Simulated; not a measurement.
# Zn5Y, r2SCAN: a self-consistent calculation at fixed positions

Program: an electronic-structure code (development build), plane waves with its own PAW datasets. The cell is a known structure type with other elements put in, at an estimated volume, with no exact symmetry. It was generated, and needn't be a real material.

## Input

Lengths are in Å, energies in eV and positions fractional. Keys for the starting density, mixing and convergence are left out.

```yaml
crystal:
  lattice:
    - [2.67300541, 4.55917012, -0.02354199]
    - [-2.63184493, 4.53540615, 0.07769036]
    - [-0.08555468, 0.02642074, 4.36183299]
  atoms:
    - { symbol: Zn, position: [0.561695, 0.487099, 0.549015] }
    - { symbol: Zn, position: [0.554855, 0.93417, 0.471643] }
    - { symbol: Zn, position: [0.922083, 0.481406, 0.473114] }
    - { symbol: Zn, position: [0.266703, 0.343597, 0.914643] }
    - { symbol: Zn, position: [0.721607, 0.660013, 0.035252] }
    - { symbol: "Y", position: [0.005332, 0.929774, 0.969881] }
kpoints:
  mp_grid: { grid: [4, 4, 4], shift: [0.0, 0.0, 0.0] }
magnetization:
  spin_polarized: false
scf:
  occupations: { method: fermi_dirac }
  lower_state_search: "off"
hamiltonian:
  pseudopotentials: { kind: paw }
  xc: r2scan
basis:
  ecutwfc: 500
```

## Result

- Free energy: -20485.9724 eV per cell, -3414.3287 eV per atom (its zero depends on the PAW datasets)
- Energy extrapolated to zero smearing: -20485.9353 eV per cell
- Valence electrons: 71
- k-points at the start of the run: 36
- Spin: not polarised

Electrons near each atom are the smooth valence density's integral over a sphere (radii in Å: Zn 1.40, Y 1.40). The spheres may overlap, only waves up to 11 Å⁻¹ are summed, and the values aren't ionic charges.

| Atom | Electrons |
|---|---|
| Zn 1 | 11.86 |
| Zn 2 | 11.58 |
| Zn 3 | 12.22 |
| Zn 4 | 11.38 |
| Zn 5 | 11.83 |
| Y 6 | 8.87 |

Long-wave Fourier components of the smooth valence density, as its integral over the cell times exp(-iG·r), in electrons:

| h k l | d, Å | Re | Im |
|---|---|---|---|
| 1 0 0 | 4.599 | -5.21 | 11.7 |
| 0 1 0 | 4.562 | -15.1 | 5.46 |
| 1 1 0 | 4.547 | -17.0 | -6.84 |
| 0 0 1 | 4.359 | -3.67 | 3.88 |
| 0 1 1 | 3.216 | 10.8 | -1.55 |
| 1 0 -1 | 3.208 | 4.77 | -8.08 |
| 1 1 1 | 3.166 | -4.12 | 13.5 |
| 1 1 -1 | 3.128 | 5.22 | 4.98 |
| 1 0 1 | 3.121 | 17.7 | -10.7 |
| 0 1 -1 | 3.091 | -0.52 | 4.54 |
| 1 -1 0 | 2.651 | 12.2 | -2.34 |
| 2 1 0 | 2.642 | 13.9 | -1.74 |
| 1 2 0 | 2.621 | 9.13 | 6.63 |
| 1 -1 -1 | 2.305 | 21.1 | -6.89 |

This state isn't known to be the ground state.
